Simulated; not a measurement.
# Se6Si6, r2SCAN: a self-consistent calculation at fixed positions

Program: an electronic-structure code (development build), plane waves with its own PAW datasets. The cell is a known structure type with other elements put in, at an estimated volume. It was generated, and needn't be a real material.

## Input

Lengths are in Å, energies in eV and positions fractional. Keys for the starting density, mixing and convergence are left out.

```yaml
crystal:
  lattice:
    - [0.0, 3.764022, 0.0]
    - [8.033976, -1.882011, 0.0]
    - [-2.407746, 0.0, -9.349842]
  atoms:
    - { symbol: Se, position: [0.45971, 0.91942, 0.17264] }
    - { symbol: Se, position: [0.54029, 0.08058, 0.82736] }
    - { symbol: Se, position: [0.15659, 0.31318, 0.55126] }
    - { symbol: Se, position: [0.84341, 0.68682, 0.44874] }
    - { symbol: Si, position: [0.75885, 0.5177, 0.1994] }
    - { symbol: Si, position: [0.24115, 0.4823, 0.8006] }
    - { symbol: Si, position: [0.43676, 0.87352, 0.4173] }
    - { symbol: Si, position: [0.56324, 0.12648, 0.5827] }
    - { symbol: Se, position: [0.15828, 0.31656, 0.17774] }
    - { symbol: Se, position: [0.84172, 0.68344, 0.82226] }
    - { symbol: Si, position: [0.86261, 0.72522, 0.0809] }
    - { symbol: Si, position: [0.13739, 0.27478, 0.9191] }
kpoints:
  mp_grid: { grid: [5, 3, 2], shift: [0.0, 0.5, 0.0] }
magnetization:
  spin_polarized: false
scf:
  occupations: { method: methfessel_paxton, width: 0.21 }
  lower_state_search: "off"
hamiltonian:
  pseudopotentials: { kind: paw }
  xc: r2scan
basis:
  ecutwfc: 500
```

## Result

- Free energy: -36699.8009 eV per cell, -3058.3167 eV per atom (its zero depends on the PAW datasets)
- Energy extrapolated to zero smearing: -36699.8002 eV per cell
- Valence electrons: 120
- k-points at the start of the run: 16
- Spin: not polarised

Electrons near each atom are the smooth valence density's integral over a sphere (radii in Å: Se 1.40, Si 1.40). The spheres may overlap, only waves up to 11 Å⁻¹ are summed, and the values aren't ionic charges.

| Atom | Electrons |
|---|---|
| Se 1 | 15.04 |
| Se 2 | 15.04 |
| Se 3 | 15.05 |
| Se 4 | 15.05 |
| Si 5 | 3.39 |
| Si 6 | 3.39 |
| Si 7 | 3.35 |
| Si 8 | 3.35 |
| Se 9 | 15.07 |
| Se 10 | 15.07 |
| Si 11 | 3.40 |
| Si 12 | 3.40 |

Long-wave Fourier components of the smooth valence density, as its integral over the cell times exp(-iG·r), in electrons:

| h k l | d, Å | Re | Im |
|---|---|---|---|
| 0 0 1 | 9.350 | 0.90 | 0.00 |
| 0 1 0 | 7.780 | -0.47 | 0.00 |
| 0 1 -1 | 6.884 | 8.15 | 0.00 |
| 0 1 1 | 5.359 | 13.1 | 0.00 |
| 0 0 2 | 4.675 | -9.05 | 0.00 |
| 0 1 -2 | 4.538 | 11.8 | 0.00 |
| 0 2 -1 | 3.959 | -16.6 | 0.00 |
| 0 2 0 | 3.890 | -20.8 | 0.00 |
| 1 0 0 | 3.659 | 2.48 | 0.00 |
| 1 -1 0 | 3.659 | 2.48 | 0.00 |
| 0 1 2 | 3.628 | -30.1 | 0.00 |
| 1 0 -1 | 3.477 | 0.05 | 0.00 |
| 1 -1 1 | 3.477 | 0.05 | 0.00 |
| 0 2 -2 | 3.442 | -50.6 | 0.00 |

This state isn't known to be the ground state.
